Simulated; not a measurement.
# Ga2N2, r2SCAN: a self-consistent calculation at fixed positions

Program: an electronic-structure code (development build), plane waves with its own PAW datasets. The cell is strained, with displaced atoms. It was generated, and needn't be a real material.

## Input

Lengths are in Å, energies in eV and positions fractional. Keys for the starting density, mixing and convergence are left out.

```yaml
crystal:
  lattice:
    - [1.513648, 2.761205, -0.073717]
    - [-1.585241, 2.802539, -0.052951]
    - [-0.033734, -0.118805, 5.215405]
  atoms:
    - { symbol: Ga, position: [0.16746, 0.412934, 0.982721] }
    - { symbol: Ga, position: [0.64745, 0.682965, 0.51885] }
    - { symbol: "N", position: [0.324771, 0.361927, 0.405632] }
    - { symbol: "N", position: [0.629565, 0.687409, 0.850181] }
kpoints:
  mp_grid: { grid: [7, 7, 4], shift: [0.5, 0.5, 0.0] }
magnetization:
  spin_polarized: false
scf:
  occupations: { method: fermi_dirac }
  lower_state_search: "off"
hamiltonian:
  pseudopotentials: { kind: paw }
  xc: r2scan
basis:
  ecutwfc: 500
```

## Result

- Free energy: -8350.1136 eV per cell, -2087.5284 eV per atom (its zero depends on the PAW datasets)
- Energy extrapolated to zero smearing: -8350.1136 eV per cell
- Valence electrons: 36
- k-points at the start of the run: 99
- Spin: not polarised

Electrons near each atom are the smooth valence density's integral over a sphere (radii in Å: Ga 1.40, N 1.02). The spheres may overlap, only waves up to 11 Å⁻¹ are summed, and the values aren't ionic charges.

| Atom | Electrons |
|---|---|
| Ga 1 | 13.19 |
| Ga 2 | 13.57 |
| N 3 | 5.02 |
| N 4 | 5.41 |

Long-wave Fourier components of the smooth valence density, as its integral over the cell times exp(-iG·r), in electrons:

| h k l | d, Å | Re | Im |
|---|---|---|---|
| 0 0 1 | 5.211 | -1.13 | 3.63 |
| 1 1 0 | 2.779 | -14.4 | -3.39 |
| 0 1 0 | 2.737 | -14.2 | 3.96 |
| 1 0 0 | 2.676 | -4.58 | -1.01 |
| 0 0 2 | 2.606 | 16.5 | 5.73 |
| 1 1 -1 | 2.500 | -7.09 | 8.73 |
| 0 1 -1 | 2.433 | 1.13 | -7.02 |
| 1 0 -1 | 2.414 | 11.7 | -8.87 |
| 0 1 1 | 2.413 | -6.42 | -9.02 |
| 1 1 1 | 2.407 | 1.09 | 5.50 |
| 1 0 1 | 2.348 | 5.41 | -10.7 |
| 1 1 -2 | 1.946 | -7.09 | 0.66 |
| 1 0 -2 | 1.899 | -3.29 | -1.22 |
| 0 1 -2 | 1.897 | -10.3 | 3.85 |

This state isn't known to be the ground state.
